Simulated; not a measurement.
# SbBa2O6Nd, BLYP: a self-consistent calculation at fixed positions

Program: an electronic-structure code (development build), plane waves with its own PAW datasets. The cell matches entry 1535906 of the Crystallography Open Database, at 0.974 times its volume per atom.

## Input

Lengths are in Å, energies in eV and positions fractional. Keys for the starting density, mixing and convergence are left out.

```yaml
crystal:
  lattice:
    - [0.0, 4.235016, 4.235016]
    - [4.235016, 0.0, 4.235016]
    - [4.235016, 4.235016, 0.0]
  atoms:
    - { symbol: Sb, position: [0.0, 0.0, 0.0] }
    - { symbol: Ba, position: [0.25, 0.25, 0.25] }
    - { symbol: Ba, position: [0.75, 0.75, 0.75] }
    - { symbol: O, position: [0.765, 0.235, 0.235] }
    - { symbol: O, position: [0.235, 0.765, 0.235] }
    - { symbol: O, position: [0.235, 0.765, 0.765] }
    - { symbol: O, position: [0.765, 0.235, 0.765] }
    - { symbol: O, position: [0.235, 0.235, 0.765] }
    - { symbol: O, position: [0.765, 0.765, 0.235] }
    - { symbol: Nd, position: [0.5, 0.5, 0.5] }
kpoints:
  mp_grid: { grid: [4, 4, 4], shift: [0.0, 0.0, 0.0] }
magnetization:
  spin_polarized: false
scf:
  occupations: { method: cold, width: 0.0211 }
  lower_state_search: "off"
hamiltonian:
  pseudopotentials: { kind: paw }
  xc: blyp
total_charge: 2
basis:
  ecutwfc: 420
```

## Result

- Free energy: -29237.0494 eV per cell, -2923.7049 eV per atom (its zero depends on the PAW datasets)
- Energy extrapolated to zero smearing: -29237.0471 eV per cell
- Valence electrons: 83
- k-points at the start of the run: 8
- Spin: not polarised

Electrons near each atom are the smooth valence density's integral over a sphere (radii in Å: Sb 1.40, Ba 1.40, O 0.95, Nd 1.40). The spheres may overlap, only waves up to 11 Å⁻¹ are summed, and the values aren't ionic charges.

| Atom | Electrons |
|---|---|
| Sb 1 | 13.79 |
| Ba 2 | 7.28 |
| Ba 3 | 7.28 |
| O 4 | 5.64 |
| O 5 | 5.64 |
| O 6 | 5.64 |
| O 7 | 5.64 |
| O 8 | 5.64 |
| O 9 | 5.64 |
| Nd 10 | 11.57 |

Long-wave Fourier components of the smooth valence density, as its integral over the cell times exp(-iG·r), in electrons:

| h k l | d, Å | Re | Im |
|---|---|---|---|
| 0 0 1 | 4.890 | 4.72 | 0.00 |
| 0 1 0 | 4.890 | 4.72 | 0.00 |
| 1 0 0 | 4.890 | 4.72 | 0.00 |
| 1 1 1 | 4.890 | 4.72 | 0.00 |
| 0 1 1 | 4.235 | 19.4 | 0.00 |
| 1 0 1 | 4.235 | 19.4 | 0.00 |
| 1 1 0 | 4.235 | 19.4 | 0.00 |
| 0 1 -1 | 2.995 | 13.2 | 0.00 |
| 1 0 -1 | 2.995 | 13.2 | 0.00 |
| 1 1 2 | 2.995 | 13.2 | 0.00 |
| 1 2 1 | 2.995 | 13.2 | 0.00 |
| 1 -1 0 | 2.995 | 13.2 | 0.00 |
| 2 1 1 | 2.995 | 13.2 | 0.00 |
| 0 1 2 | 2.554 | 1.80 | 0.00 |

This state isn't known to be the ground state.
